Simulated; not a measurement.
# CaO, RPBE: a self-consistent calculation at fixed positions

Program: an electronic-structure code (development build), plane waves with its own PAW datasets. The system is an isolated atom, molecule or cluster in a periodic box.

## Input

Lengths are in Å, energies in eV and positions fractional. Keys for the starting density, mixing and convergence are left out.

```yaml
crystal:
  lattice:
    - [10.841434, 0.0, 0.0]
    - [0.0, 11.840279, 0.0]
    - [0.0, 0.0, 10.132698]
  atoms:
    - { symbol: Ca, position: [0.114154, 0.97261, 0.101822] }
    - { symbol: O, position: [0.138934, 0.162517, 0.963483] }
kpoints:
  mp_grid: { grid: [1, 1, 1], shift: [0.0, 0.0, 0.0] }
magnetization:
  spin_polarized: false
scf:
  occupations: { method: fermi_dirac, width: 0.0123 }
  lower_state_search: "off"
hamiltonian:
  pseudopotentials: { kind: paw }
  xc: rpbe
basis:
  ecutwfc: 420
```

## Result

- Free energy: -2385.8316 eV per cell, -1192.9158 eV per atom (its zero depends on the PAW datasets)
- Energy extrapolated to zero smearing: -2385.8240 eV per cell
- Valence electrons: 16
- k-points at the start of the run: 1
- Spin: not polarised

Electrons near each atom are the smooth valence density's integral over a sphere (radii in Å: Ca 1.40, O 0.95). The spheres may overlap, only waves up to 11 Å⁻¹ are summed, and the values aren't ionic charges.

| Atom | Electrons |
|---|---|
| Ca 1 | 8.26 |
| O 2 | 5.27 |

Long-wave Fourier components of the smooth valence density, as its integral over the cell times exp(-iG·r), in electrons:

| h k l | d, Å | Re | Im |
|---|---|---|---|
| 0 1 0 | 11.840 | 12.1 | -4.11 |
| 1 0 0 | 10.841 | 10.8 | -10.8 |
| 0 0 1 | 10.133 | 13.3 | -3.72 |
| 1 1 0 | 7.996 | 5.19 | -10.4 |
| 1 -1 0 | 7.996 | 11.6 | -5.62 |
| 0 1 1 | 7.699 | 11.9 | -8.24 |
| 0 1 -1 | 7.699 | 7.74 | -0.04 |
| 1 0 1 | 7.403 | 6.76 | -11.9 |
| 1 0 -1 | 7.403 | 11.1 | -6.22 |
| 1 1 1 | 6.277 | 2.48 | -13.5 |
| 1 1 -1 | 6.277 | 4.71 | -4.52 |
| 1 -1 1 | 6.277 | 6.03 | -5.73 |
| 1 -1 -1 | 6.277 | 13.8 | -2.49 |
| 0 2 0 | 5.920 | 4.65 | -2.81 |

This state isn't known to be the ground state.
